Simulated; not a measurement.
# Ta2Te6Ni2, PBE: a self-consistent calculation at fixed positions

Program: an electronic-structure code (development build), plane waves with its own PAW datasets. The cell is disordered. It was generated, and needn't be a real material.

## Input

Lengths are in Å, energies in eV and positions fractional. Keys for the starting density, mixing and convergence are left out.

```yaml
crystal:
  lattice:
    - [6.418915, -1.418913, 0.439473]
    - [0.672097, 6.413715, 0.435022]
    - [-0.737786, -0.030958, 6.29576]
  atoms:
    - { symbol: Ta, position: [0.732301, 0.347269, 0.850726] }
    - { symbol: Ta, position: [0.240652, 0.380291, 0.9687] }
    - { symbol: Te, position: [0.612098, 0.569523, 0.261177] }
    - { symbol: Te, position: [0.24242, 0.598501, 0.505891] }
    - { symbol: Te, position: [0.906384, 0.268697, 0.403604] }
    - { symbol: Te, position: [0.472743, 0.096919, 0.31208] }
    - { symbol: Te, position: [0.041465, 0.781524, 0.09664] }
    - { symbol: Te, position: [0.644484, 0.851862, 0.876447] }
    - { symbol: Ni, position: [0.256298, 0.979637, 0.726704], spin: 2.0 }
    - { symbol: Ni, position: [0.893242, 0.830694, 0.517595], spin: 2.0 }
kpoints:
  mp_grid: { grid: [3, 3, 3], shift: [0.5, 0.0, 0.5] }
magnetization:
  spin_polarized: true
scf:
  occupations: { method: fermi_dirac }
hamiltonian:
  pseudopotentials: { kind: paw }
  xc: pbe
basis:
  ecutwfc: 420
```

## Result

- Free energy: -73415.4161 eV per cell, -7341.5416 eV per atom (its zero depends on the PAW datasets)
- Energy extrapolated to zero smearing: -73415.2316 eV per cell
- Valence electrons: 158
- k-points at the start of the run: 14
- Spin: collinear
- Total spin moment of the cell: about -0.8 μB

Electrons near each atom are the smooth valence density's integral over a sphere (radii in Å: Ta 1.40, Te 1.40, Ni 1.38). The spheres may overlap, only waves up to 11 Å⁻¹ are summed, and the values aren't ionic charges. The spin moments are the program's own, from other spheres that don't overlap.

| Atom | Electrons | Spin moment, μB |
|---|---|---|
| Ta 1 | 10.66 | -0.81 |
| Ta 2 | 10.67 | 0.11 |
| Te 3 | 14.06 | 0.01 |
| Te 4 | 14.00 | 0.00 |
| Te 5 | 14.00 | 0.01 |
| Te 6 | 13.98 | 0.01 |
| Te 7 | 13.98 | 0.01 |
| Te 8 | 14.00 | 0.02 |
| Ni 9 | 17.11 | 0.05 |
| Ni 10 | 17.19 | 0.06 |

Long-wave Fourier components of the smooth valence density, as its integral over the cell times exp(-iG·r), in electrons:

| h k l | d, Å | Re | Im |
|---|---|---|---|
| 1 0 0 | 6.545 | 4.70 | 1.42 |
| 0 1 0 | 6.419 | 7.59 | 17.4 |
| 0 0 1 | 6.326 | -12.3 | -2.88 |
| 1 -1 0 | 4.846 | 0.79 | -14.0 |
| 1 0 -1 | 4.644 | -22.4 | -2.55 |
| 0 1 1 | 4.611 | -9.04 | 14.2 |
| 1 0 1 | 4.458 | -0.93 | 2.87 |
| 0 1 -1 | 4.407 | 0.41 | -19.1 |
| 1 1 0 | 4.358 | -0.46 | 5.88 |
| 1 -1 -1 | 3.973 | 6.47 | -1.43 |
| 1 -1 1 | 3.733 | 3.35 | -4.98 |
| 1 1 1 | 3.595 | -0.29 | -6.60 |
| 1 1 -1 | 3.583 | -18.6 | -0.86 |
| 2 0 0 | 3.272 | -13.4 | -0.30 |

This state isn't known to be the ground state.
